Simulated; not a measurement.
# K2Fe2Cl6, a composed functional: a self-consistent calculation at fixed positions

Program: an electronic-structure code (development build), plane waves with its own PAW datasets. The cell is a known structure type with other elements put in, then strained and with its atoms displaced. It was generated, and needn't be a real material.

## Input

Lengths are in Å, energies in eV and positions fractional. Keys for the starting density, mixing and convergence are left out.

```yaml
crystal:
  lattice:
    - [6.482071, -0.139966, 0.131098]
    - [-3.36225, 5.749548, -0.157131]
    - [0.103207, -0.083251, 5.486156]
  atoms:
    - { symbol: K, position: [0.351316, 0.676836, 0.198873] }
    - { symbol: K, position: [0.656051, 0.331858, 0.698029] }
    - { symbol: Fe, position: [0.990509, 0.976454, 0.049015] }
    - { symbol: Fe, position: [0.964789, 0.964159, 0.495815] }
    - { symbol: Cl, position: [0.155052, 0.294759, 0.763522] }
    - { symbol: Cl, position: [0.628306, 0.799095, 0.709294] }
    - { symbol: Cl, position: [0.168063, 0.823015, 0.738172] }
    - { symbol: Cl, position: [0.821523, 0.669245, 0.250633] }
    - { symbol: Cl, position: [0.348835, 0.169976, 0.219526] }
    - { symbol: Cl, position: [0.840349, 0.141701, 0.236745] }
kpoints:
  mp_grid: { grid: [3, 3, 4], shift: [0.0, 0.0, 0.0] }
magnetization:
  spin_polarized: false
scf:
  occupations: { method: fermi_dirac, width: 0.0198 }
  lower_state_search: "off"
hamiltonian:
  pseudopotentials: { kind: paw }
  xc: { exchange: b88, correlation: lyp }
basis:
  ecutwfc: 420
```

## Result

- Free energy: -18579.4850 eV per cell, -1857.9485 eV per atom (its zero depends on the PAW datasets)
- Energy extrapolated to zero smearing: -18579.4790 eV per cell
- Valence electrons: 92
- k-points at the start of the run: 19
- Spin: not polarised

Electrons near each atom are the smooth valence density's integral over a sphere (radii in Å: K 1.40, Fe 1.40, Cl 1.28). The spheres may overlap, only waves up to 11 Å⁻¹ are summed, and the values aren't ionic charges.

| Atom | Electrons |
|---|---|
| K 1 | 7.84 |
| K 2 | 7.83 |
| Fe 3 | 16.37 |
| Fe 4 | 16.13 |
| Cl 5 | 6.29 |
| Cl 6 | 6.33 |
| Cl 7 | 6.26 |
| Cl 8 | 6.51 |
| Cl 9 | 6.32 |
| Cl 10 | 6.46 |

Long-wave Fourier components of the smooth valence density, as its integral over the cell times exp(-iG·r), in electrons:

| h k l | d, Å | Re | Im |
|---|---|---|---|
| 1 -1 0 | 5.728 | 29.3 | -1.04 |
| 0 1 0 | 5.674 | 27.7 | 6.14 |
| 1 0 0 | 5.524 | 24.0 | 3.82 |
| 0 0 1 | 5.481 | -0.57 | -4.72 |
| 1 -1 1 | 4.060 | 2.21 | -3.38 |
| 0 1 -1 | 4.003 | -3.57 | 4.74 |
| 1 0 1 | 3.926 | 0.03 | -10.7 |
| 0 1 1 | 3.884 | 3.07 | -5.82 |
| 1 -1 -1 | 3.867 | -3.27 | 6.45 |
| 1 0 -1 | 3.857 | 0.36 | -2.48 |
| 1 -2 0 | 3.327 | 26.9 | -3.05 |
| 2 -1 0 | 3.237 | 26.4 | 3.24 |
| 1 1 0 | 3.208 | 25.5 | 5.06 |
| 1 -2 1 | 2.904 | -2.62 | -3.36 |

This state isn't known to be the ground state.
